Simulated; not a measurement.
# K2Cu2S8Ho4, a composed functional: a self-consistent calculation at fixed positions

Program: an electronic-structure code (development build), plane waves with its own PAW datasets. The cell matches entry 1533263 of the Crystallography Open Database, at 0.980 times its volume per atom.

## Input

Lengths are in Å, energies in eV and positions fractional. Keys for the starting density, mixing and convergence are left out.

```yaml
crystal:
  lattice:
    - [3.911609, 0.0, 0.0]
    - [1.955805, -6.62216, 0.0]
    - [0.0, 0.0, -13.557921]
  atoms:
    - { symbol: K, position: [0.10995, 0.7801, 0.75] }
    - { symbol: K, position: [0.89005, 0.2199, 0.25] }
    - { symbol: Cu, position: [0.8373, 0.3254, 0.75] }
    - { symbol: Cu, position: [0.1627, 0.6746, 0.25] }
    - { symbol: S, position: [0.26409, 0.47182, 0.38983] }
    - { symbol: S, position: [0.73591, 0.52818, 0.88983] }
    - { symbol: S, position: [0.73591, 0.52818, 0.61017] }
    - { symbol: S, position: [0.26409, 0.47182, 0.11017] }
    - { symbol: Ho, position: [0.3659, 0.2682, 0.93681] }
    - { symbol: Ho, position: [0.6341, 0.7318, 0.43681] }
    - { symbol: Ho, position: [0.6341, 0.7318, 0.06319] }
    - { symbol: Ho, position: [0.3659, 0.2682, 0.56319] }
    - { symbol: S, position: [0.43255, 0.1349, 0.75] }
    - { symbol: S, position: [0.56745, 0.8651, 0.25] }
    - { symbol: S, position: [0.0, 0.0, 0.0] }
    - { symbol: S, position: [0.0, 0.0, 0.5] }
kpoints:
  mp_grid: { grid: [5, 3, 2], shift: [0.5, 0.0, 0.5] }
magnetization:
  spin_polarized: false
scf:
  occupations: { method: fermi_dirac, width: 0.0147 }
  lower_state_search: "off"
hamiltonian:
  pseudopotentials: { kind: paw }
  xc: { exchange: { pbe: 0.42, rpbe: 0.58 }, correlation: pbesol }
basis:
  ecutwfc: 420
```

## Result

- Free energy: -68977.8360 eV per cell, -4311.1148 eV per atom (its zero depends on the PAW datasets)
- Energy extrapolated to zero smearing: -68977.7773 eV per cell
- Valence electrons: 188
- k-points at the start of the run: 8
- Spin: not polarised

Electrons near each atom are the smooth valence density's integral over a sphere (radii in Å: K 1.40, Cu 1.40, S 1.32, Ho 1.40). The spheres may overlap, only waves up to 11 Å⁻¹ are summed, and the values aren't ionic charges.

| Atom | Electrons |
|---|---|
| K 1 | 7.87 |
| K 2 | 7.87 |
| Cu 3 | 18.75 |
| Cu 4 | 18.75 |
| S 5 | 5.46 |
| S 6 | 5.46 |
| S 7 | 5.46 |
| S 8 | 5.46 |
| Ho 9 | 19.00 |
| Ho 10 | 19.00 |
| Ho 11 | 19.00 |
| Ho 12 | 19.00 |
| S 13 | 5.48 |
| S 14 | 5.48 |
| S 15 | 5.38 |
| S 16 | 5.38 |

Long-wave Fourier components of the smooth valence density, as its integral over the cell times exp(-iG·r), in electrons:

| h k l | d, Å | Re | Im |
|---|---|---|---|
| 0 0 2 | 6.779 | 5.45 | 0.00 |
| 0 1 0 | 6.622 | -25.0 | 0.00 |
| 0 1 1 | 5.950 | 49.8 | 0.00 |
| 0 1 -1 | 5.950 | -49.8 | 0.00 |
| 0 1 2 | 4.737 | 7.11 | 0.00 |
| 0 1 -2 | 4.737 | 7.11 | 0.00 |
| 1 0 0 | 3.751 | -15.9 | 0.00 |
| 1 1 0 | 3.751 | -15.9 | 0.00 |
| 0 1 3 | 3.733 | 32.9 | 0.00 |
| 0 1 -3 | 3.733 | -32.9 | 0.00 |
| 1 0 1 | 3.616 | -7.70 | 0.00 |
| 1 0 -1 | 3.616 | 7.70 | 0.00 |
| 1 1 1 | 3.616 | 7.70 | 0.00 |
| 1 1 -1 | 3.616 | -7.70 | 0.00 |

This state isn't known to be the ground state.
